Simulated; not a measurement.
# CBrH3, PBE: a self-consistent calculation at fixed positions

Program: an electronic-structure code (development build), plane waves with its own PAW datasets. The system is an isolated atom, molecule or cluster in a periodic box.

## Input

Lengths are in Å, energies in eV and positions fractional. Keys for the starting density, mixing and convergence are left out.

```yaml
crystal:
  lattice:
    - [10.440968, 0.0, 0.0]
    - [0.0, 9.866327, 0.0]
    - [0.0, 0.0, 10.564883]
  atoms:
    - { symbol: C, position: [0.497206594, 0.477320817, 0.464627873] }
    - { symbol: Br, position: [0.601443987, 0.459555827, 0.606118649] }
    - { symbol: H, position: [0.398556013, 0.443063997, 0.477655272] }
    - { symbol: H, position: [0.480981943, 0.578231047, 0.431369354] }
    - { symbol: H, position: [0.523179711, 0.421768953, 0.393881351] }
kpoints:
  mp_grid: { grid: [1, 1, 1], shift: [0.0, 0.0, 0.0] }
magnetization:
  spin_polarized: false
scf:
  occupations: { method: gaussian, width: 0.0107 }
  lower_state_search: "off"
hamiltonian:
  pseudopotentials: { kind: paw }
  xc: pbe
basis:
  ecutwfc: 420
```

## Result

- Free energy: -3081.9481 eV per cell, -616.3896 eV per atom (its zero depends on the PAW datasets)
- Energy extrapolated to zero smearing: -3081.9481 eV per cell
- Valence electrons: 14
- k-points at the start of the run: 1
- Spin: not polarised

Electrons near each atom are the smooth valence density's integral over a sphere (radii in Å: C 1.06, Br 1.40, H 0.66). The spheres may overlap, only waves up to 11 Å⁻¹ are summed, and the values aren't ionic charges.

| Atom | Electrons |
|---|---|
| C 1 | 4.66 |
| Br 2 | 6.26 |
| H 3 | 0.87 |
| H 4 | 0.90 |
| H 5 | 1.05 |

Long-wave Fourier components of the smooth valence density, as its integral over the cell times exp(-iG·r), in electrons:

| h k l | d, Å | Re | Im |
|---|---|---|---|
| 0 0 1 | 10.565 | -11.4 | 2.18 |
| 1 0 0 | 10.441 | -11.7 | 3.34 |
| 0 1 0 | 9.866 | -12.6 | -2.49 |
| 1 0 1 | 7.426 | 7.36 | -3.58 |
| 1 0 -1 | 7.426 | 11.9 | -1.06 |
| 0 1 1 | 7.211 | 11.0 | 0.07 |
| 0 1 -1 | 7.211 | 9.60 | 3.86 |
| 1 1 0 | 7.171 | 11.3 | -0.94 |
| 1 -1 0 | 7.171 | 9.72 | -4.92 |
| 1 1 1 | 5.933 | -7.74 | 2.03 |
| 1 1 -1 | 5.933 | -10.8 | -1.10 |
| 1 -1 1 | 5.933 | -5.63 | 4.21 |
| 1 -1 -1 | 5.933 | -10.6 | 3.00 |
| 0 0 2 | 5.282 | 5.85 | -2.05 |

This state isn't known to be the ground state.
